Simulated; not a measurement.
# Au3, PBE: a self-consistent calculation at fixed positions

Program: an electronic-structure code (development build), plane waves with its own PAW datasets. The cell is a crystal's, with a point defect. It was generated, and needn't be a real material.

## Input

Lengths are in Å, energies in eV and positions fractional. Keys for the starting density, mixing and convergence are left out.

```yaml
crystal:
  lattice:
    - [4.307583, 0.001588, -0.014607]
    - [0.001588, 4.379508, 0.024277]
    - [-0.014607, 0.024277, 4.342587]
  atoms:
    - { symbol: Au, position: [0.990272, 0.497421, 0.491318] }
    - { symbol: Au, position: [0.505167, 0.995425, 0.500693] }
    - { symbol: Au, position: [0.489503, 0.5064, 0.005377] }
kpoints:
  mp_grid: { grid: [4, 4, 4], shift: [0.5, 0.5, 0.0] }
magnetization:
  spin_polarized: false
scf:
  occupations: { method: fermi_dirac }
  lower_state_search: "off"
hamiltonian:
  pseudopotentials: { kind: paw }
  xc: pbe
basis:
  ecutwfc: 420
```

## Result

- Free energy: -39446.6612 eV per cell, -13148.8871 eV per atom (its zero depends on the PAW datasets)
- Energy extrapolated to zero smearing: -39446.6411 eV per cell
- Valence electrons: 57
- k-points at the start of the run: 32
- Spin: not polarised

Electrons near each atom are the smooth valence density's integral over a sphere (radii in Å: Au 1.40). The spheres may overlap, only waves up to 11 Å⁻¹ are summed, and the values aren't ionic charges.

| Atom | Electrons |
|---|---|
| Au 1 | 17.57 |
| Au 2 | 17.57 |
| Au 3 | 17.57 |

Long-wave Fourier components of the smooth valence density, as its integral over the cell times exp(-iG·r), in electrons:

| h k l | d, Å | Re | Im |
|---|---|---|---|
| 0 1 0 | 4.379 | -14.9 | 0.79 |
| 0 0 1 | 4.342 | -14.8 | -1.25 |
| 1 0 0 | 4.308 | -14.8 | 0.41 |
| 0 1 1 | 3.101 | -12.0 | 1.45 |
| 1 1 0 | 3.072 | -11.9 | -0.57 |
| 1 -1 0 | 3.070 | -11.9 | 1.46 |
| 1 0 -1 | 3.068 | -11.8 | -1.61 |
| 0 1 -1 | 3.066 | -11.9 | -0.78 |
| 1 0 1 | 3.048 | -11.7 | -2.19 |
| 1 -1 -1 | 2.522 | 29.3 | 0.72 |
| 1 1 1 | 2.511 | 29.2 | 1.13 |
| 1 1 -1 | 2.504 | 29.2 | 0.81 |
| 1 -1 1 | 2.492 | 28.9 | 1.03 |
| 0 2 0 | 2.190 | 24.5 | 0.08 |

This state isn't known to be the ground state.
